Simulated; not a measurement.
# Cs2Cl2, r2SCAN: a self-consistent calculation at fixed positions

Program: an electronic-structure code (development build), plane waves with its own PAW datasets. The cell is disordered. It was generated, and needn't be a real material.

## Input

Lengths are in Å, energies in eV and positions fractional. Keys for the starting density, mixing and convergence are left out.

```yaml
crystal:
  lattice:
    - [5.354736, 0.185716, 0.440162]
    - [-0.030654, 5.066072, -0.452549]
    - [-0.369946, 1.187152, 5.277946]
  atoms:
    - { symbol: Cs, position: [0.77711, 0.951345, 0.991873] }
    - { symbol: Cs, position: [0.280889, 0.862662, 0.500179] }
    - { symbol: Cl, position: [0.224576, 0.323772, 0.841148] }
    - { symbol: Cl, position: [0.673023, 0.37957, 0.528137] }
kpoints:
  mp_grid: { grid: [4, 4, 4], shift: [0.5, 0.0, 0.5] }
magnetization:
  spin_polarized: false
scf:
  occupations: { method: fermi_dirac }
  lower_state_search: "off"
hamiltonian:
  pseudopotentials: { kind: paw }
  xc: r2scan
basis:
  ecutwfc: 500
```

## Result

- Free energy: -13546.2143 eV per cell, -3386.5536 eV per atom (its zero depends on the PAW datasets)
- Energy extrapolated to zero smearing: -13546.2143 eV per cell
- Valence electrons: 32
- k-points at the start of the run: 32
- Spin: not polarised

Electrons near each atom are the smooth valence density's integral over a sphere (radii in Å: Cs 1.40, Cl 1.28). The spheres may overlap, only waves up to 11 Å⁻¹ are summed, and the values aren't ionic charges.

| Atom | Electrons |
|---|---|
| Cs 1 | 6.70 |
| Cs 2 | 6.71 |
| Cl 3 | 6.27 |
| Cl 4 | 6.24 |

Long-wave Fourier components of the smooth valence density, as its integral over the cell times exp(-iG·r), in electrons:

| h k l | d, Å | Re | Im |
|---|---|---|---|
| 0 0 1 | 5.374 | -2.62 | 6.23 |
| 1 0 0 | 5.374 | -1.91 | -0.57 |
| 0 1 0 | 5.041 | 2.53 | -2.97 |
| 0 1 1 | 3.945 | 7.85 | -3.38 |
| 1 0 1 | 3.832 | 7.17 | 2.35 |
| 1 0 -1 | 3.769 | 1.16 | 1.62 |
| 1 1 0 | 3.712 | 1.95 | 0.68 |
| 1 -1 0 | 3.643 | 0.77 | -0.09 |
| 0 1 -1 | 3.457 | -0.49 | 0.98 |
| 1 1 1 | 3.222 | -9.25 | 5.46 |
| 1 -1 -1 | 3.140 | 8.47 | 6.85 |
| 1 1 -1 | 2.910 | -6.32 | 8.80 |
| 1 -1 1 | 2.905 | 4.94 | 10.3 |
| 0 0 2 | 2.687 | 6.18 | 1.95 |

This state isn't known to be the ground state.
